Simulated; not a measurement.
# Te2Cd2O8, PBE: a self-consistent calculation at fixed positions

Program: an electronic-structure code (development build), plane waves with its own PAW datasets. The cell is a known structure type with other elements put in, then strained and with its atoms displaced. It was generated, and needn't be a real material.

## Input

Lengths are in Å, energies in eV and positions fractional. Keys for the starting density, mixing and convergence are left out.

```yaml
crystal:
  lattice:
    - [5.414126, 0.007552, -0.061726]
    - [0.008799, 6.335626, 0.026078]
    - [-0.206965, 0.022361, 5.503353]
  atoms:
    - { symbol: Te, position: [0.031898, 0.185044, 0.186679] }
    - { symbol: Te, position: [0.972149, 0.838041, 0.735711] }
    - { symbol: Cd, position: [0.49773, 0.309655, 0.75117] }
    - { symbol: Cd, position: [0.493732, 0.697791, 0.222364] }
    - { symbol: O, position: [0.203142, 0.354857, 0.418072] }
    - { symbol: O, position: [0.732327, 0.365265, 0.109636] }
    - { symbol: O, position: [0.752548, 0.648319, 0.584122] }
    - { symbol: O, position: [0.219293, 0.609592, 0.893219] }
    - { symbol: O, position: [0.209123, 0.092614, 0.953523] }
    - { symbol: O, position: [0.769629, 0.135998, 0.547676] }
    - { symbol: O, position: [0.782921, 0.88797, 0.049011] }
    - { symbol: O, position: [0.160318, 0.904194, 0.435278] }
kpoints:
  mp_grid: { grid: [4, 3, 3], shift: [0.5, 0.5, 0.0] }
magnetization:
  spin_polarized: false
scf:
  occupations: { method: fermi_dirac }
  lower_state_search: "off"
hamiltonian:
  pseudopotentials: { kind: paw }
  xc: pbe
basis:
  ecutwfc: 420
```

## Result

- Free energy: -34996.0608 eV per cell, -2916.3384 eV per atom (its zero depends on the PAW datasets)
- Energy extrapolated to zero smearing: -34996.0244 eV per cell
- Valence electrons: 120
- k-points at the start of the run: 18
- Spin: not polarised

Electrons near each atom are the smooth valence density's integral over a sphere (radii in Å: Te 1.40, Cd 1.40, O 0.95). The spheres may overlap, only waves up to 11 Å⁻¹ are summed, and the values aren't ionic charges.

| Atom | Electrons |
|---|---|
| Te 1 | 14.74 |
| Te 2 | 14.32 |
| Cd 3 | 18.51 |
| Cd 4 | 18.43 |
| O 5 | 5.60 |
| O 6 | 5.54 |
| O 7 | 5.64 |
| O 8 | 5.49 |
| O 9 | 5.79 |
| O 10 | 5.44 |
| O 11 | 5.56 |
| O 12 | 5.57 |

Long-wave Fourier components of the smooth valence density, as its integral over the cell times exp(-iG·r), in electrons:

| h k l | d, Å | Re | Im |
|---|---|---|---|
| 0 1 0 | 6.335 | 2.53 | -1.68 |
| 0 0 1 | 5.500 | 6.00 | 0.58 |
| 1 0 0 | 5.408 | -0.86 | 0.08 |
| 0 1 1 | 4.171 | 6.38 | -1.22 |
| 0 1 -1 | 4.137 | -5.12 | -1.35 |
| 1 1 0 | 4.120 | 20.2 | 0.44 |
| 1 -1 0 | 4.107 | 28.1 | 0.26 |
| 1 0 -1 | 3.954 | 1.76 | -2.11 |
| 1 0 1 | 3.765 | -4.68 | -2.08 |
| 1 -1 -1 | 3.360 | -38.3 | 3.46 |
| 1 1 -1 | 3.349 | 47.7 | -6.42 |
| 1 1 1 | 3.248 | -42.6 | -5.07 |
| 1 -1 1 | 3.226 | 40.1 | 7.48 |
| 0 2 0 | 3.168 | -30.6 | 2.64 |

This state isn't known to be the ground state.
